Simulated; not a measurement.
# Ti2PdO3, r2SCAN: a self-consistent calculation at fixed positions

Program: an electronic-structure code (development build), plane waves with its own PAW datasets. The cell is a known structure type with other elements put in, at an estimated volume. It was generated, and needn't be a real material.

## Input

Lengths are in Å, energies in eV and positions fractional. Keys for the starting density, mixing and convergence are left out.

```yaml
crystal:
  lattice:
    - [0.0, 0.0, 3.227933]
    - [0.0, -3.433076, 0.0]
    - [5.610302, 1.716538, -1.613966]
  atoms:
    - { symbol: Ti, position: [0.3539, 0.3539, 0.7078] }
    - { symbol: Ti, position: [0.6461, 0.6461, 0.2922] }
    - { symbol: Pd, position: [0.0, 0.0, 0.0] }
    - { symbol: O, position: [0.0, 0.5, 0.0] }
    - { symbol: O, position: [0.1519, 0.1519, 0.3038] }
    - { symbol: O, position: [0.8481, 0.8481, 0.6962] }
kpoints:
  mp_grid: { grid: [6, 6, 3], shift: [0.5, 0.0, 0.5] }
magnetization:
  spin_polarized: false
scf:
  occupations: { method: gaussian, width: 0.0245 }
  lower_state_search: "off"
hamiltonian:
  pseudopotentials: { kind: paw }
  xc: r2scan
basis:
  ecutwfc: 500
```

## Result

- Free energy: -13695.0622 eV per cell, -2282.5104 eV per atom (its zero depends on the PAW datasets)
- Energy extrapolated to zero smearing: -13695.0609 eV per cell
- Valence electrons: 60
- k-points at the start of the run: 54
- Spin: not polarised

Electrons near each atom are the smooth valence density's integral over a sphere (radii in Å: Ti 1.40, Pd 1.40, O 0.95). The spheres may overlap, only waves up to 11 Å⁻¹ are summed, and the values aren't ionic charges.

| Atom | Electrons |
|---|---|
| Ti 1 | 10.86 |
| Ti 2 | 10.86 |
| Pd 3 | 20.39 |
| O 4 | 6.20 |
| O 5 | 5.93 |
| O 6 | 5.93 |

Long-wave Fourier components of the smooth valence density, as its integral over the cell times exp(-iG·r), in electrons:

| h k l | d, Å | Re | Im |
|---|---|---|---|
| 0 0 1 | 5.610 | 12.2 | 0.00 |
| 0 1 0 | 3.283 | 3.67 | 0.00 |
| 0 1 -1 | 3.283 | 3.67 | 0.00 |
| 1 0 -1 | 3.102 | 12.4 | 0.00 |
| 1 0 0 | 3.102 | 12.4 | 0.00 |
| 0 0 2 | 2.805 | -3.33 | 0.00 |
| 0 1 1 | 2.529 | 10.2 | 0.00 |
| 0 1 -2 | 2.529 | 10.2 | 0.00 |
| 1 0 1 | 2.444 | 17.2 | 0.00 |
| 1 0 -2 | 2.444 | 17.2 | 0.00 |
| 1 1 -1 | 2.352 | 24.4 | 0.00 |
| 1 -1 0 | 2.352 | 24.4 | 0.00 |
| 1 1 0 | 2.169 | -0.20 | 0.00 |
| 1 1 -2 | 2.169 | -0.20 | 0.00 |

This state isn't known to be the ground state.
